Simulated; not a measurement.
# BCOH5, PBE: a self-consistent calculation at fixed positions

Program: an electronic-structure code (development build), plane waves with its own PAW datasets. The system is an isolated atom, molecule or cluster in a periodic box.

## Input

Lengths are in Å, energies in eV and positions fractional. Keys for the starting density, mixing and convergence are left out.

```yaml
crystal:
  lattice:
    - [12.050046, 0.0, 0.0]
    - [0.0, 12.600949, 0.0]
    - [0.0, 0.0, 12.777541]
  atoms:
    - { symbol: B, position: [0.4645448, 0.459416946, 0.458798786] }
    - { symbol: C, position: [0.469252705, 0.556799715, 0.516187854] }
    - { symbol: O, position: [0.518076784, 0.540485246, 0.625588787] }
    - { symbol: H, position: [0.430668199, 0.379658277, 0.494902675] }
    - { symbol: H, position: [0.502522969, 0.44128181, 0.374411213] }
    - { symbol: H, position: [0.397015483, 0.594770508, 0.527408397] }
    - { symbol: H, position: [0.527750798, 0.620341723, 0.47154572] }
    - { symbol: H, position: [0.602984517, 0.536909226, 0.606925447] }
kpoints:
  mp_grid: { grid: [1, 1, 1], shift: [0.0, 0.0, 0.0] }
magnetization:
  spin_polarized: false
scf:
  occupations: { method: cold, width: 0.0244 }
  lower_state_search: "off"
hamiltonian:
  pseudopotentials: { kind: paw }
  xc: pbe
basis:
  ecutwfc: 420
```

## Result

- Free energy: -1051.5280 eV per cell, -131.4410 eV per atom (its zero depends on the PAW datasets)
- Energy extrapolated to zero smearing: -1051.5280 eV per cell
- Valence electrons: 18
- k-points at the start of the run: 1
- Spin: not polarised

Electrons near each atom are the smooth valence density's integral over a sphere (radii in Å: B 1.15, C 1.06, O 0.95, H 0.66). The spheres may overlap, only waves up to 11 Å⁻¹ are summed, and the values aren't ionic charges.

| Atom | Electrons |
|---|---|
| B 1 | 3.59 |
| C 2 | 4.66 |
| O 3 | 5.75 |
| H 4 | 0.81 |
| H 5 | 0.80 |
| H 6 | 0.98 |
| H 7 | 0.76 |
| H 8 | 0.87 |

Long-wave Fourier components of the smooth valence density, as its integral over the cell times exp(-iG·r), in electrons:

| h k l | d, Å | Re | Im |
|---|---|---|---|
| 0 0 1 | 12.777 | -15.0 | 3.80 |
| 0 1 0 | 12.601 | -16.2 | 2.45 |
| 1 0 0 | 12.050 | -16.9 | -1.00 |
| 0 1 1 | 8.972 | 11.6 | -5.66 |
| 0 1 -1 | 8.972 | 15.1 | 1.62 |
| 1 0 1 | 8.767 | 13.3 | -2.36 |
| 1 0 -1 | 8.767 | 14.7 | 4.83 |
| 1 1 0 | 8.709 | 14.9 | -1.55 |
| 1 -1 0 | 8.709 | 15.5 | 3.07 |
| 1 1 1 | 7.196 | -10.0 | 4.30 |
| 1 1 -1 | 7.196 | -14.7 | -2.49 |
| 1 -1 1 | 7.196 | -13.7 | 0.61 |
| 1 -1 -1 | 7.196 | -11.8 | -6.40 |
| 0 0 2 | 6.389 | 8.16 | -4.96 |

This state isn't known to be the ground state.
